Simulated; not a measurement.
# Au3In3Sm3, PBE: a self-consistent calculation at fixed positions

Program: an electronic-structure code (development build), plane waves with its own PAW datasets. The cell is strained, with displaced atoms. It was generated, and needn't be a real material.

## Input

Lengths are in Å, energies in eV and positions fractional. Keys for the starting density, mixing and convergence are left out.

```yaml
crystal:
  lattice:
    - [3.885342, 6.792137, 0.038632]
    - [-3.884328, 6.791552, 0.018242]
    - [0.010684, 0.017205, 4.08557]
  atoms:
    - { symbol: Au, position: [0.332691, 0.357391, 0.041267] }
    - { symbol: Au, position: [0.731602, 0.689186, 0.073901] }
    - { symbol: In, position: [0.277563, 0.765366, 0.041387] }
    - { symbol: In, position: [0.763999, 0.001681, 0.021522] }
    - { symbol: In, position: [0.993615, 0.288203, 0.090104] }
    - { symbol: Sm, position: [0.551564, 0.476339, 0.52198], spin: 5.0 }
    - { symbol: Sm, position: [0.385922, 0.986319, 0.384872], spin: -5.0 }
    - { symbol: Sm, position: [0.9995, 0.63043, 0.517651], spin: 5.0 }
    - { symbol: Au, position: [0.975307, 0.077191, 0.466984] }
kpoints:
  mp_grid: { grid: [3, 3, 5], shift: [0.5, 0.5, 0.5] }
magnetization:
  spin_polarized: true
scf:
  occupations: { method: fermi_dirac }
hamiltonian:
  pseudopotentials: { kind: paw }
  xc: pbe
basis:
  ecutwfc: 420
```

## Result

- Free energy: -80977.6021 eV per cell, -8997.5113 eV per atom (its zero depends on the PAW datasets)
- Energy extrapolated to zero smearing: -80977.2084 eV per cell
- Valence electrons: 144
- k-points at the start of the run: 23
- Spin: collinear
- Total spin moment of the cell: about 5.9 μB

Electrons near each atom are the smooth valence density's integral over a sphere (radii in Å: Au 1.40, In 1.40, Sm 1.40). The spheres may overlap, only waves up to 11 Å⁻¹ are summed, and the values aren't ionic charges. The spin moments are the program's own, from other spheres that don't overlap.

| Atom | Electrons | Spin moment, μB |
|---|---|---|
| Au 1 | 17.87 | 0.00 |
| Au 2 | 18.10 | 0.00 |
| In 3 | 11.67 | -0.02 |
| In 4 | 11.57 | 0.00 |
| In 5 | 11.80 | 0.00 |
| Sm 6 | 13.79 | 5.60 |
| Sm 7 | 13.91 | -5.52 |
| Sm 8 | 13.87 | 5.48 |
| Au 9 | 18.10 | 0.00 |

Long-wave Fourier components of the smooth valence density, as its integral over the cell times exp(-iG·r), in electrons:

| h k l | d, Å | Re | Im |
|---|---|---|---|
| 1 1 0 | 6.792 | -0.70 | -2.97 |
| 1 0 0 | 6.745 | 7.22 | 0.69 |
| 0 1 0 | 6.744 | -1.43 | 3.95 |
| 0 0 1 | 4.085 | 8.89 | -26.7 |
| 2 1 0 | 3.912 | 5.15 | -7.97 |
| 1 2 0 | 3.912 | 11.8 | -20.8 |
| 1 -1 0 | 3.885 | 21.4 | 6.42 |
| 1 1 1 | 3.514 | -27.7 | 17.3 |
| 1 0 1 | 3.508 | -11.2 | 1.09 |
| 0 1 -1 | 3.495 | -6.50 | 8.75 |
| 0 1 1 | 3.494 | -7.93 | -5.33 |
| 1 1 -1 | 3.488 | -7.89 | 1.74 |
| 1 0 -1 | 3.481 | -6.62 | 0.74 |
| 2 2 0 | 3.396 | 7.22 | -8.73 |

This state isn't known to be the ground state. An open f shell has many self-consistent states, and a run often ends in a higher one.
